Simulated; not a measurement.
# Sc2Se8Au2K2, r2SCAN: a self-consistent calculation at fixed positions

Program: an electronic-structure code (development build), plane waves with its own PAW datasets. The cell is a known structure type with other elements put in, at an estimated volume. It was generated, and needn't be a real material.

## Input

Lengths are in Å, energies in eV and positions fractional. Keys for the starting density, mixing and convergence are left out.

```yaml
crystal:
  lattice:
    - [6.703374, 0.0, 0.0]
    - [0.0, 6.920474, 0.0]
    - [-2.77292, 0.0, 8.42149]
  atoms:
    - { symbol: Sc, position: [0.26828, 0.29671, 0.44717] }
    - { symbol: Sc, position: [0.73172, 0.79671, 0.55283] }
    - { symbol: Se, position: [0.4918, 0.0366, 0.7121] }
    - { symbol: Se, position: [0.5082, 0.5366, 0.2879] }
    - { symbol: Se, position: [0.5356, 0.5204, 0.7271] }
    - { symbol: Se, position: [0.4644, 0.0204, 0.2729] }
    - { symbol: Au, position: [0.2825, 0.7623, 0.6787] }
    - { symbol: Au, position: [0.7175, 0.2623, 0.3213] }
    - { symbol: Se, position: [0.9173, 0.26, 0.154] }
    - { symbol: Se, position: [0.0827, 0.76, 0.846] }
    - { symbol: Se, position: [0.07, 0.7017, 0.4205] }
    - { symbol: Se, position: [0.93, 0.2017, 0.5795] }
    - { symbol: K, position: [0.7537, 0.7864, 0.0623] }
    - { symbol: K, position: [0.2463, 0.2864, 0.9377] }
kpoints:
  mp_grid: { grid: [3, 3, 2], shift: [0.0, 0.0, 0.5] }
magnetization:
  spin_polarized: false
scf:
  occupations: { method: fermi_dirac }
  lower_state_search: "off"
hamiltonian:
  pseudopotentials: { kind: paw }
  xc: r2scan
total_charge: 1
basis:
  ecutwfc: 500
```

## Result

- Free energy: -77533.4512 eV per cell, -5538.1037 eV per atom (its zero depends on the PAW datasets)
- Energy extrapolated to zero smearing: -77533.2544 eV per cell
- Valence electrons: 205
- k-points at the start of the run: 6
- Spin: not polarised

Electrons near each atom are the smooth valence density's integral over a sphere (radii in Å: Sc 1.40, Se 1.40, Au 1.40, K 1.40). The spheres may overlap, only waves up to 11 Å⁻¹ are summed, and the values aren't ionic charges.

| Atom | Electrons |
|---|---|
| Sc 1 | 9.13 |
| Sc 2 | 9.13 |
| Se 3 | 15.06 |
| Se 4 | 15.06 |
| Se 5 | 15.04 |
| Se 6 | 15.04 |
| Au 7 | 18.29 |
| Au 8 | 18.29 |
| Se 9 | 15.07 |
| Se 10 | 15.07 |
| Se 11 | 15.05 |
| Se 12 | 15.05 |
| K 13 | 7.79 |
| K 14 | 7.79 |

Long-wave Fourier components of the smooth valence density, as its integral over the cell times exp(-iG·r), in electrons:

| h k l | d, Å | Re | Im |
|---|---|---|---|
| 0 0 1 | 8.421 | -39.9 | 0.00 |
| 1 0 0 | 6.367 | -14.3 | 0.00 |
| 1 0 -1 | 6.074 | -22.7 | 0.00 |
| 0 1 1 | 5.347 | -36.4 | 7.10 |
| 0 1 -1 | 5.347 | 36.4 | -7.10 |
| 1 1 0 | 4.686 | 24.2 | 0.81 |
| 1 -1 0 | 4.686 | -24.2 | 0.81 |
| 1 1 -1 | 4.565 | -7.50 | -7.26 |
| 1 -1 -1 | 4.565 | 7.50 | -7.26 |
| 1 0 1 | 4.453 | 33.6 | 0.00 |
| 0 0 2 | 4.211 | -40.0 | 0.00 |
| 1 0 -2 | 4.162 | 35.5 | 0.00 |
| 1 1 1 | 3.745 | -15.1 | 1.35 |
| 1 -1 1 | 3.745 | 15.1 | 1.35 |

This state isn't known to be the ground state.
